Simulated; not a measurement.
# K2Re2O8N, PBE: a self-consistent calculation at fixed positions

Program: an electronic-structure code (development build), plane waves with its own PAW datasets. The cell is a crystal's, with a point defect. It was generated, and needn't be a real material.

## Input

Lengths are in Å, energies in eV and positions fractional. Keys for the starting density, mixing and convergence are left out.

```yaml
crystal:
  lattice:
    - [0.245464, 5.953813, 0.003579]
    - [5.773637, 0.245464, -0.173355]
    - [3.202637, 3.095653, -6.646847]
  atoms:
    - { symbol: K, position: [0.114163, 0.367725, 0.268319] }
    - { symbol: K, position: [0.867739, 0.617055, 0.780142] }
    - { symbol: Re, position: [0.378007, 0.117615, 0.752842] }
    - { symbol: Re, position: [0.624123, 0.874247, 0.251276] }
    - { symbol: O, position: [0.419222, 0.261546, 0.908705] }
    - { symbol: O, position: [0.77049, 0.675272, 0.406968] }
    - { symbol: O, position: [0.179034, 0.828822, 0.905958] }
    - { symbol: O, position: [0.330681, 0.924084, 0.401116] }
    - { symbol: O, position: [0.575941, 0.732407, 0.099411] }
    - { symbol: O, position: [0.231153, 0.331625, 0.592245] }
    - { symbol: O, position: [0.83208, 0.171761, 0.08654] }
    - { symbol: O, position: [0.677778, 0.091907, 0.590587] }
    - { symbol: "N", position: [0.887618, 0.133865, 0.751348] }
kpoints:
  mp_grid: { grid: [4, 4, 3], shift: [0.5, 0.5, 0.5] }
magnetization:
  spin_polarized: false
scf:
  occupations: { method: cold, width: 0.036 }
  lower_state_search: "off"
hamiltonian:
  pseudopotentials: { kind: paw }
  xc: pbe
total_charge: 2
basis:
  ecutwfc: 420
```

## Result

- Free energy: -29737.5529 eV per cell, -2287.5041 eV per atom (its zero depends on the PAW datasets)
- Energy extrapolated to zero smearing: -29737.5538 eV per cell
- Valence electrons: 99
- k-points at the start of the run: 24
- Spin: not polarised

Electrons near each atom are the smooth valence density's integral over a sphere (radii in Å: K 1.40, Re 1.40, O 0.95, N 1.02). The spheres may overlap, only waves up to 11 Å⁻¹ are summed, and the values aren't ionic charges.

| Atom | Electrons |
|---|---|
| K 1 | 7.79 |
| K 2 | 7.81 |
| Re 3 | 14.78 |
| Re 4 | 14.85 |
| O 5 | 5.46 |
| O 6 | 5.63 |
| O 7 | 5.61 |
| O 8 | 5.63 |
| O 9 | 5.52 |
| O 10 | 5.53 |
| O 11 | 5.57 |
| O 12 | 5.57 |
| N 13 | 3.95 |

Long-wave Fourier components of the smooth valence density, as its integral over the cell times exp(-iG·r), in electrons:

| h k l | d, Å | Re | Im |
|---|---|---|---|
| 0 0 1 | 6.553 | 0.84 | 3.90 |
| 1 0 0 | 5.419 | -11.6 | 3.34 |
| 1 0 1 | 5.399 | 12.0 | 3.81 |
| 0 1 1 | 5.386 | 18.4 | 3.75 |
| 0 1 0 | 5.155 | 17.7 | -3.33 |
| 1 1 1 | 4.316 | -0.08 | 3.94 |
| 1 -1 0 | 3.969 | -1.14 | 3.66 |
| 1 1 2 | 3.674 | 30.2 | -2.14 |
| 0 1 2 | 3.583 | -16.3 | 0.37 |
| 1 1 0 | 3.538 | -29.0 | -2.47 |
| 1 0 -1 | 3.527 | -10.5 | -1.68 |
| 1 0 2 | 3.511 | 10.7 | -0.14 |
| 1 -1 -1 | 3.463 | -28.7 | -0.99 |
| 0 1 -1 | 3.383 | -15.2 | -1.03 |

This state isn't known to be the ground state.
